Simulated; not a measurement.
# C2H4Cl2F2, r2SCAN: a self-consistent calculation at fixed positions

Program: an electronic-structure code (development build), plane waves with its own PAW datasets. The cell is a slab in vacuum. It was generated, and needn't be a real material.

## Input

Lengths are in Å, energies in eV and positions fractional. Keys for the starting density, mixing and convergence are left out.

```yaml
crystal:
  lattice:
    - [6.822883, 0.0, 0.0]
    - [0.20647, 4.089188, 0.0]
    - [0.0, 0.0, 13.374722]
  atoms:
    - { symbol: C, position: [0.987956, 0.895137, 0.296176] }
    - { symbol: C, position: [0.764696, 0.360652, 0.049426] }
    - { symbol: H, position: [0.964923, 0.627223, 0.278325] }
    - { symbol: H, position: [0.804894, 0.114887, 0.073347] }
    - { symbol: H, position: [0.252358, 0.896906, 0.023919] }
    - { symbol: H, position: [0.513904, 0.417228, 0.323864] }
    - { symbol: Cl, position: [0.212806, 0.011521, 0.237715] }
    - { symbol: Cl, position: [0.562537, 0.507964, 0.119747] }
    - { symbol: F, position: [0.835292, 0.057282, 0.268226] }
    - { symbol: F, position: [0.924261, 0.547939, 0.083425] }
kpoints:
  mp_grid: { grid: [3, 5, 1], shift: [0.5, 0.0, 0.0] }
magnetization:
  spin_polarized: false
scf:
  occupations: { method: fermi_dirac }
  lower_state_search: "off"
hamiltonian:
  pseudopotentials: { kind: paw }
  xc: r2scan
basis:
  ecutwfc: 500
```

## Result

- Free energy: -4342.4502 eV per cell, -434.2450 eV per atom (its zero depends on the PAW datasets)
- Energy extrapolated to zero smearing: -4342.3802 eV per cell
- Valence electrons: 40
- k-points at the start of the run: 8
- Spin: not polarised

Electrons near each atom are the smooth valence density's integral over a sphere (radii in Å: C 1.06, H 0.66, Cl 1.28, F 0.96). The spheres may overlap, only waves up to 11 Å⁻¹ are summed, and the values aren't ionic charges.

| Atom | Electrons |
|---|---|
| C 1 | 4.73 |
| C 2 | 4.20 |
| H 3 | 0.80 |
| H 4 | 0.88 |
| H 5 | 0.43 |
| H 6 | 0.44 |
| Cl 7 | 6.22 |
| Cl 8 | 6.28 |
| F 9 | 6.92 |
| F 10 | 6.76 |

Long-wave Fourier components of the smooth valence density, as its integral over the cell times exp(-iG·r), in electrons:

| h k l | d, Å | Re | Im |
|---|---|---|---|
| 0 0 1 | 13.375 | 14.4 | -28.9 |
| 1 0 0 | 6.814 | 9.06 | 9.02 |
| 0 0 2 | 6.687 | -8.66 | -11.2 |
| 1 0 1 | 6.072 | 5.35 | -1.26 |
| 1 0 -1 | 6.072 | -3.94 | 13.4 |
| 1 0 2 | 4.773 | 0.18 | 4.47 |
| 1 0 -2 | 4.773 | -8.56 | 1.76 |
| 0 0 3 | 4.458 | 3.85 | -0.20 |
| 0 1 0 | 4.089 | 0.16 | -0.75 |
| 0 1 1 | 3.910 | -9.74 | -5.39 |
| 0 1 -1 | 3.910 | -9.10 | 4.27 |
| 1 0 3 | 3.731 | 10.6 | 6.26 |
| 1 0 -3 | 3.731 | -0.40 | -0.42 |
| 1 1 0 | 3.587 | 8.05 | -2.92 |

This state isn't known to be the ground state.
